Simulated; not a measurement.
# I2Na2O4H7, a composed functional: a self-consistent calculation at fixed positions

Program: an electronic-structure code (development build), plane waves with its own PAW datasets. The cell is a crystal's, with a point defect. It was generated, and needn't be a real material.

## Input

Lengths are in Å, energies in eV and positions fractional. Keys for the starting density, mixing and convergence are left out.

```yaml
crystal:
  lattice:
    - [5.895282, 0.011242, 0.034648]
    - [-2.922572, 6.548853, 0.057373]
    - [-0.996716, -3.070777, 6.259094]
  atoms:
    - { symbol: I, position: [0.138991, 0.880691, 0.247798] }
    - { symbol: I, position: [0.86501, 0.141562, 0.792647] }
    - { symbol: Na, position: [0.824546, 0.639785, 0.465531] }
    - { symbol: Na, position: [0.191852, 0.364074, 0.520996] }
    - { symbol: O, position: [0.380228, 0.522744, 0.286424] }
    - { symbol: O, position: [0.636278, 0.517938, 0.740179] }
    - { symbol: O, position: [0.217249, 0.72586, 0.717079] }
    - { symbol: O, position: [0.776508, 0.290601, 0.285579] }
    - { symbol: H, position: [0.385911, 0.861225, 0.744166] }
    - { symbol: H, position: [0.631713, 0.14651, 0.285236] }
    - { symbol: H, position: [0.214028, 0.734607, 0.843695] }
    - { symbol: H, position: [0.780876, 0.249428, 0.152444] }
    - { symbol: H, position: [0.717351, 0.619882, 0.844775] }
    - { symbol: H, position: [0.334501, 0.635825, 0.297822] }
    - { symbol: H, position: [0.671863, 0.381636, 0.731722] }
kpoints:
  mp_grid: { grid: [4, 3, 3], shift: [0.0, 0.5, 0.0] }
magnetization:
  spin_polarized: false
scf:
  occupations: { method: fermi_dirac, width: 0.0129 }
  lower_state_search: "off"
hamiltonian:
  pseudopotentials: { kind: paw }
  xc: { exchange: r2scan, correlation: pbe }
basis:
  ecutwfc: 500
```

## Result

- Free energy: -20420.8160 eV per cell, -1361.3877 eV per atom (its zero depends on the PAW datasets)
- Energy extrapolated to zero smearing: -20420.8133 eV per cell
- Valence electrons: 83
- k-points at the start of the run: 19
- Spin: not polarised

Electrons near each atom are the smooth valence density's integral over a sphere (radii in Å: I 1.40, Na 1.40, O 0.95, H 0.66). The spheres may overlap, only waves up to 11 Å⁻¹ are summed, and the values aren't ionic charges.

| Atom | Electrons |
|---|---|
| I 1 | 15.12 |
| I 2 | 15.05 |
| Na 3 | 8.31 |
| Na 4 | 8.25 |
| O 5 | 5.73 |
| O 6 | 6.17 |
| O 7 | 6.10 |
| O 8 | 6.06 |
| H 9 | 0.96 |
| H 10 | 0.88 |
| H 11 | 1.33 |
| H 12 | 1.28 |
| H 13 | 1.82 |
| H 14 | 1.16 |
| H 15 | 0.83 |

Long-wave Fourier components of the smooth valence density, as its integral over the cell times exp(-iG·r), in electrons:

| h k l | d, Å | Re | Im |
|---|---|---|---|
| 0 0 1 | 6.299 | -15.2 | -0.51 |
| 0 1 0 | 5.919 | -4.94 | 0.89 |
| 0 1 -1 | 5.708 | 4.23 | -1.27 |
| 1 -1 0 | 5.356 | -2.38 | -1.07 |
| 1 0 0 | 5.112 | 17.3 | 0.53 |
| 1 0 -1 | 4.776 | 12.2 | 3.96 |
| 1 -1 1 | 4.202 | -24.1 | 1.93 |
| 1 -1 -1 | 3.969 | 11.9 | 2.82 |
| 0 1 1 | 3.609 | 20.6 | -3.50 |
| 1 1 -1 | 3.507 | 10.6 | -0.56 |
| 1 0 1 | 3.469 | -14.7 | 3.23 |
| 0 1 -2 | 3.466 | -15.1 | -2.43 |
| 1 -2 1 | 3.385 | -20.4 | -2.00 |
| 1 -2 0 | 3.361 | -35.7 | -2.95 |

This state isn't known to be the ground state.
